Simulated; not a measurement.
# F6Rb2Th, r2SCAN: a self-consistent calculation at fixed positions

Program: an electronic-structure code (development build), plane waves with its own PAW datasets. The cell is strained, with displaced atoms. It was generated, and needn't be a real material.

## Input

Lengths are in Å, energies in eV and positions fractional. Keys for the starting density, mixing and convergence are left out.

```yaml
crystal:
  lattice:
    - [3.303865, 5.811175, -0.120192]
    - [-3.551871, 5.954362, -0.078257]
    - [-0.023447, -0.064061, 3.942392]
  atoms:
    - { symbol: F, position: [0.212312, 0.789595, 0.50734] }
    - { symbol: F, position: [0.768356, 0.008174, 0.400585] }
    - { symbol: F, position: [0.009747, 0.212251, 0.460658] }
    - { symbol: Rb, position: [0.268366, 0.350494, 0.46408] }
    - { symbol: Rb, position: [0.66156, 0.691868, 0.575406] }
    - { symbol: F, position: [0.579698, 0.411334, 0.021009] }
    - { symbol: F, position: [0.363949, 0.001954, 0.004078] }
    - { symbol: F, position: [0.014618, 0.66411, 0.914787] }
    - { symbol: Th, position: [0.951497, 0.015099, 0.957259] }
kpoints:
  mp_grid: { grid: [3, 3, 5], shift: [0.5, 0.0, 0.5] }
magnetization:
  spin_polarized: false
scf:
  occupations: { method: fermi_dirac, width: 0.0106 }
  lower_state_search: "off"
hamiltonian:
  pseudopotentials: { kind: paw }
  xc: r2scan
basis:
  ecutwfc: 500
```

## Result

- Free energy: -24674.3793 eV per cell, -2741.5977 eV per atom (its zero depends on the PAW datasets)
- Energy extrapolated to zero smearing: -24674.3793 eV per cell
- Valence electrons: 72
- k-points at the start of the run: 23
- Spin: not polarised

Electrons near each atom are the smooth valence density's integral over a sphere (radii in Å: F 0.96, Rb 1.40, Th 1.40). The spheres may overlap, only waves up to 11 Å⁻¹ are summed, and the values aren't ionic charges.

| Atom | Electrons |
|---|---|
| F 1 | 6.73 |
| F 2 | 6.79 |
| F 3 | 6.75 |
| Rb 4 | 7.52 |
| Rb 5 | 7.50 |
| F 6 | 6.68 |
| F 7 | 6.69 |
| F 8 | 6.75 |
| Th 9 | 8.34 |

Long-wave Fourier components of the smooth valence density, as its integral over the cell times exp(-iG·r), in electrons:

| h k l | d, Å | Re | Im |
|---|---|---|---|
| 0 1 0 | 6.031 | 9.02 | 1.89 |
| 1 1 0 | 5.877 | 7.01 | 2.14 |
| 1 0 0 | 5.813 | 8.56 | -1.46 |
| 0 0 1 | 3.941 | -4.36 | 0.11 |
| 1 2 0 | 3.465 | -0.40 | -3.67 |
| 1 -1 0 | 3.425 | 5.99 | -0.67 |
| 2 1 0 | 3.341 | 0.73 | 8.98 |
| 1 1 -1 | 3.325 | 0.96 | 4.47 |
| 0 1 -1 | 3.307 | 7.03 | 4.26 |
| 1 0 -1 | 3.304 | -5.53 | -0.56 |
| 0 1 1 | 3.290 | -8.12 | -3.03 |
| 1 1 1 | 3.223 | 3.40 | 0.69 |
| 1 0 1 | 3.220 | -3.83 | 3.60 |
| 0 2 0 | 3.015 | 0.45 | 0.01 |

This state isn't known to be the ground state.
